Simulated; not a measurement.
# Pd3Mo, PBE: a self-consistent calculation at fixed positions

Program: an electronic-structure code (development build), plane waves with its own PAW datasets. The cell is a known structure type with other elements put in, at an estimated volume. It was generated, and needn't be a real material.

## Input

Lengths are in Å, energies in eV and positions fractional. Keys for the starting density, mixing and convergence are left out.

```yaml
crystal:
  lattice:
    - [3.929781, 0.0, 0.0]
    - [0.0, 3.929781, 0.0]
    - [0.0, 0.0, 3.929781]
  atoms:
    - { symbol: Pd, position: [0.0, 0.5, 0.5] }
    - { symbol: Pd, position: [0.5, 0.0, 0.5] }
    - { symbol: Pd, position: [0.5, 0.5, 0.0] }
    - { symbol: Mo, position: [0.0, 0.0, 0.0] }
kpoints:
  mp_grid: { grid: [5, 5, 5], shift: [0.5, 0.5, 0.5] }
magnetization:
  spin_polarized: false
scf:
  occupations: { method: cold, width: 0.0184 }
  lower_state_search: "off"
hamiltonian:
  pseudopotentials: { kind: paw }
  xc: pbe
basis:
  ecutwfc: 420
```

## Result

- Free energy: -25874.2145 eV per cell, -6468.5536 eV per atom (its zero depends on the PAW datasets)
- Energy extrapolated to zero smearing: -25874.2144 eV per cell
- Valence electrons: 68
- k-points at the start of the run: 10
- Spin: not polarised

Electrons near each atom are the smooth valence density's integral over a sphere (radii in Å: Pd 1.40, Mo 1.40). The spheres may overlap, only waves up to 11 Å⁻¹ are summed, and the values aren't ionic charges.

| Atom | Electrons |
|---|---|
| Pd 1 | 17.45 |
| Pd 2 | 17.45 |
| Pd 3 | 17.45 |
| Mo 4 | 12.53 |

Long-wave Fourier components of the smooth valence density, as its integral over the cell times exp(-iG·r), in electrons:

| h k l | d, Å | Re | Im |
|---|---|---|---|
| 0 0 1 | 3.930 | -4.18 | 0.00 |
| 0 1 0 | 3.930 | -4.18 | 0.00 |
| 1 0 0 | 3.930 | -4.18 | 0.00 |
| 0 1 1 | 2.779 | -3.85 | 0.00 |
| 0 1 -1 | 2.779 | -3.85 | 0.00 |
| 1 0 1 | 2.779 | -3.85 | 0.00 |
| 1 0 -1 | 2.779 | -3.85 | 0.00 |
| 1 1 0 | 2.779 | -3.85 | 0.00 |
| 1 -1 0 | 2.779 | -3.85 | 0.00 |
| 1 1 1 | 2.269 | 31.6 | 0.00 |
| 1 1 -1 | 2.269 | 31.6 | 0.00 |
| 1 -1 1 | 2.269 | 31.6 | 0.00 |
| 1 -1 -1 | 2.269 | 31.6 | 0.00 |
| 0 0 2 | 1.965 | 25.7 | 0.00 |

This state isn't known to be the ground state.
